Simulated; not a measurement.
# Br4S, a composed functional: a self-consistent calculation at fixed positions

Program: an electronic-structure code (development build), plane waves with its own PAW datasets. The cell is a crystal's, with a point defect. It was generated, and needn't be a real material.

## Input

Lengths are in Å, energies in eV and positions fractional. Keys for the starting density, mixing and convergence are left out.

```yaml
crystal:
  lattice:
    - [3.597977, 2.434839, 0.018284]
    - [3.614878, -2.459542, 0.001985]
    - [-0.026512, -0.031162, -9.332539]
  atoms:
    - { symbol: Br, position: [0.133277, 0.898217, 0.876189] }
    - { symbol: Br, position: [0.341635, 0.608479, 0.37755] }
    - { symbol: Br, position: [0.875373, 0.140648, 0.120666] }
    - { symbol: Br, position: [0.676253, 0.371477, 0.609158] }
    - { symbol: S, position: [0.997711, 0.206261, 0.342296] }
kpoints:
  mp_grid: { grid: [5, 5, 2], shift: [0.5, 0.0, 0.0] }
magnetization:
  spin_polarized: false
scf:
  occupations: { method: fermi_dirac }
  lower_state_search: "off"
hamiltonian:
  pseudopotentials: { kind: paw }
  xc: { exchange: r2scan, correlation: pbesol }
basis:
  ecutwfc: 500
```

## Result

- Free energy: -12101.4147 eV per cell, -2420.2829 eV per atom (its zero depends on the PAW datasets)
- Energy extrapolated to zero smearing: -12101.3453 eV per cell
- Valence electrons: 34
- k-points at the start of the run: 26
- Spin: not polarised

Electrons near each atom are the smooth valence density's integral over a sphere (radii in Å: Br 1.40, S 1.32). The spheres may overlap, only waves up to 11 Å⁻¹ are summed, and the values aren't ionic charges.

| Atom | Electrons |
|---|---|
| Br 1 | 5.93 |
| Br 2 | 6.01 |
| Br 3 | 6.12 |
| Br 4 | 5.91 |
| S 5 | 5.21 |

Long-wave Fourier components of the smooth valence density, as its integral over the cell times exp(-iG·r), in electrons:

| h k l | d, Å | Re | Im |
|---|---|---|---|
| 0 0 1 | 9.332 | -3.27 | -4.67 |
| 0 0 2 | 4.666 | -0.22 | 3.92 |
| 0 1 0 | 4.063 | 0.90 | -4.57 |
| 1 0 0 | 4.037 | 5.28 | 0.10 |
| 0 1 1 | 3.728 | 4.71 | 1.89 |
| 0 1 -1 | 3.722 | 10.5 | 1.57 |
| 1 0 -1 | 3.717 | 5.25 | 1.91 |
| 1 0 1 | 3.693 | 4.26 | -3.01 |
| 1 1 0 | 3.606 | 15.1 | -4.13 |
| 1 1 -1 | 3.370 | 0.31 | 1.76 |
| 1 1 1 | 3.357 | -1.31 | -0.10 |
| 0 0 3 | 3.111 | 1.90 | 0.10 |
| 0 1 2 | 3.068 | -6.28 | 1.55 |
| 1 0 -2 | 3.066 | -10.4 | -1.54 |

This state isn't known to be the ground state.
